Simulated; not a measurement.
# Ag6S8F2, a composed functional: a self-consistent calculation at fixed positions

Program: an electronic-structure code (development build), plane waves with its own PAW datasets. The cell is a known structure type with other elements put in, then strained and with its atoms displaced. It was generated, and needn't be a real material.

## Input

Lengths are in Å, energies in eV and positions fractional. Keys for the starting density, mixing and convergence are left out.

```yaml
crystal:
  lattice:
    - [7.679566, 0.062768, -0.03601]
    - [0.056292, 6.942851, 0.090824]
    - [-0.030637, 0.086162, 6.520883]
  atoms:
    - { symbol: Ag, position: [0.00913, 0.660708, 0.09932] }
    - { symbol: Ag, position: [0.504818, 0.334684, 0.602278] }
    - { symbol: S, position: [0.970168, 0.31065, 0.281592] }
    - { symbol: S, position: [0.505176, 0.701369, 0.755978] }
    - { symbol: S, position: [0.014556, 0.625317, 0.719603] }
    - { symbol: S, position: [0.506349, 0.422876, 0.249364] }
    - { symbol: S, position: [0.713154, 0.848911, 0.22108] }
    - { symbol: S, position: [0.79416, 0.153342, 0.714871] }
    - { symbol: S, position: [0.289625, 0.861762, 0.172802] }
    - { symbol: S, position: [0.238632, 0.168248, 0.649822] }
    - { symbol: Ag, position: [0.737317, 0.205628, 0.080633] }
    - { symbol: Ag, position: [0.740825, 0.820755, 0.557078] }
    - { symbol: Ag, position: [0.252477, 0.18151, 0.083151] }
    - { symbol: Ag, position: [0.191034, 0.810318, 0.575546] }
    - { symbol: F, position: [0.97505, 0.292413, 0.627725] }
    - { symbol: F, position: [0.51341, 0.724854, 0.086704] }
kpoints:
  mp_grid: { grid: [3, 3, 3], shift: [0.0, 0.0, 0.0] }
magnetization:
  spin_polarized: false
scf:
  occupations: { method: fermi_dirac }
  lower_state_search: "off"
hamiltonian:
  pseudopotentials: { kind: paw }
  xc: { exchange: { rpbe: 0.4, slater: 0.6 }, correlation: pbesol }
basis:
  ecutwfc: 420
```

## Result

- Free energy: -53539.8797 eV per cell, -3346.2425 eV per atom (its zero depends on the PAW datasets)
- Energy extrapolated to zero smearing: -53539.6650 eV per cell
- Valence electrons: 176
- k-points at the start of the run: 14
- Spin: not polarised

Electrons near each atom are the smooth valence density's integral over a sphere (radii in Å: Ag 1.40, S 1.32, F 0.96). The spheres may overlap, only waves up to 11 Å⁻¹ are summed, and the values aren't ionic charges.

| Atom | Electrons |
|---|---|
| Ag 1 | 17.90 |
| Ag 2 | 18.06 |
| S 3 | 5.09 |
| S 4 | 5.06 |
| S 5 | 5.36 |
| S 6 | 5.07 |
| S 7 | 5.26 |
| S 8 | 5.33 |
| S 9 | 5.15 |
| S 10 | 5.07 |
| Ag 11 | 18.08 |
| Ag 12 | 18.21 |
| Ag 13 | 17.96 |
| Ag 14 | 18.20 |
| F 15 | 6.63 |
| F 16 | 6.59 |

Long-wave Fourier components of the smooth valence density, as its integral over the cell times exp(-iG·r), in electrons:

| h k l | d, Å | Re | Im |
|---|---|---|---|
| 1 0 0 | 7.678 | 2.85 | 2.88 |
| 0 1 0 | 6.940 | 5.15 | 0.00 |
| 0 0 1 | 6.519 | -2.75 | -1.92 |
| 1 1 0 | 5.191 | 2.57 | 14.3 |
| 1 -1 0 | 5.107 | -1.94 | -16.9 |
| 1 0 -1 | 4.994 | 6.87 | 2.21 |
| 1 0 1 | 4.946 | 8.58 | -7.45 |
| 0 1 1 | 4.816 | -4.61 | -16.3 |
| 0 1 -1 | 4.690 | 1.87 | -15.0 |
| 1 1 1 | 4.087 | -12.3 | 2.22 |
| 1 -1 -1 | 4.072 | -15.2 | -3.94 |
| 1 1 -1 | 4.035 | -6.03 | -15.1 |
| 1 -1 1 | 3.971 | -14.9 | 6.02 |
| 2 0 0 | 3.839 | -12.7 | -13.4 |

This state isn't known to be the ground state.
